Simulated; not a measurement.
# Br8Pb4, a composed functional: a self-consistent calculation at fixed positions

Program: an electronic-structure code (development build), plane waves with its own PAW datasets. The cell is a slab in vacuum. It was generated, and needn't be a real material.

## Input

Lengths are in Å, energies in eV and positions fractional. Keys for the starting density, mixing and convergence are left out.

```yaml
crystal:
  lattice:
    - [16.735205, 0.0, 0.0]
    - [-0.022003, -9.508143, 0.0]
    - [0.0, 0.0, 19.12710819]
  atoms:
    - { symbol: Br, position: [0.456524, 0.072483, 0.49116924] }
    - { symbol: Br, position: [0.088496, 0.930493, 0.53407456] }
    - { symbol: Br, position: [0.220186, 0.413803, 0.44439546] }
    - { symbol: Br, position: [0.846551, 0.569009, 0.46835637] }
    - { symbol: Br, position: [0.75657, 0.853028, 0.55560454] }
    - { symbol: Br, position: [0.815057, 0.183336, 0.4603184] }
    - { symbol: Br, position: [0.496461, 0.670859, 0.51216648] }
    - { symbol: Br, position: [0.032376, 0.342597, 0.52209328] }
    - { symbol: Pb, position: [0.634118, 0.114402, 0.53085662] }
    - { symbol: Pb, position: [0.906524, 0.903624, 0.47326886] }
    - { symbol: Pb, position: [0.402676, 0.387022, 0.46696067] }
    - { symbol: Pb, position: [0.138185, 0.577696, 0.53678837] }
kpoints:
  mp_grid: { grid: [1, 2, 1], shift: [0.5, 0.0, 0.0] }
magnetization:
  spin_polarized: false
scf:
  occupations: { method: fermi_dirac }
  lower_state_search: "off"
hamiltonian:
  pseudopotentials: { kind: paw }
  xc:
    exchange: { pbe: { weight: 1.0, kappa: 0.804, mu: 0.2051 } }
    correlation: pbe
efield:
  axis: 3
  dipole_correction: true
  amplitude: -0.208
basis:
  ecutwfc: 420
```

## Result

- Free energy: -69735.1336 eV per cell, -5811.2611 eV per atom (its zero depends on the PAW datasets)
- Energy extrapolated to zero smearing: -69735.0684 eV per cell
- Valence electrons: 112
- k-points at the start of the run: 2
- Spin: not polarised

Electrons near each atom are the smooth valence density's integral over a sphere (radii in Å: Br 1.40, Pb 1.40). The spheres may overlap, only waves up to 11 Å⁻¹ are summed, and the values aren't ionic charges.

| Atom | Electrons |
|---|---|
| Br 1 | 5.96 |
| Br 2 | 5.96 |
| Br 3 | 6.02 |
| Br 4 | 5.91 |
| Br 5 | 5.94 |
| Br 6 | 5.94 |
| Br 7 | 5.93 |
| Br 8 | 5.95 |
| Pb 9 | 11.68 |
| Pb 10 | 11.70 |
| Pb 11 | 11.70 |
| Pb 12 | 11.78 |

Long-wave Fourier components of the smooth valence density, as the integral over the cell of the density times exp(-iG·r), in electrons:

| h k l | d, Å | Re | Im |
|---|---|---|---|
| 0 0 1 | 19.127 | -107 | 0.30 |
| 1 0 0 | 16.735 | 7.46 | 4.71 |
| 1 0 1 | 12.595 | -7.83 | -3.59 |
| 1 0 -1 | 12.595 | -5.88 | -5.41 |
| 0 0 2 | 9.564 | 93.8 | -0.52 |
| 0 1 0 | 9.508 | -0.74 | -4.32 |
| 0 1 1 | 8.514 | -3.93 | 7.69 |
| 0 1 -1 | 8.514 | 5.02 | 0.74 |
| 2 0 0 | 8.368 | 7.19 | 2.77 |
| 1 0 2 | 8.303 | 6.73 | 2.25 |
| 1 0 -2 | 8.303 | 3.74 | 5.61 |
| 1 -1 0 | 8.275 | 2.29 | 14.6 |
| 1 1 0 | 8.259 | -4.68 | 43.2 |
| 2 0 1 | 7.666 | 4.49 | -2.17 |

This state isn't known to be the ground state.
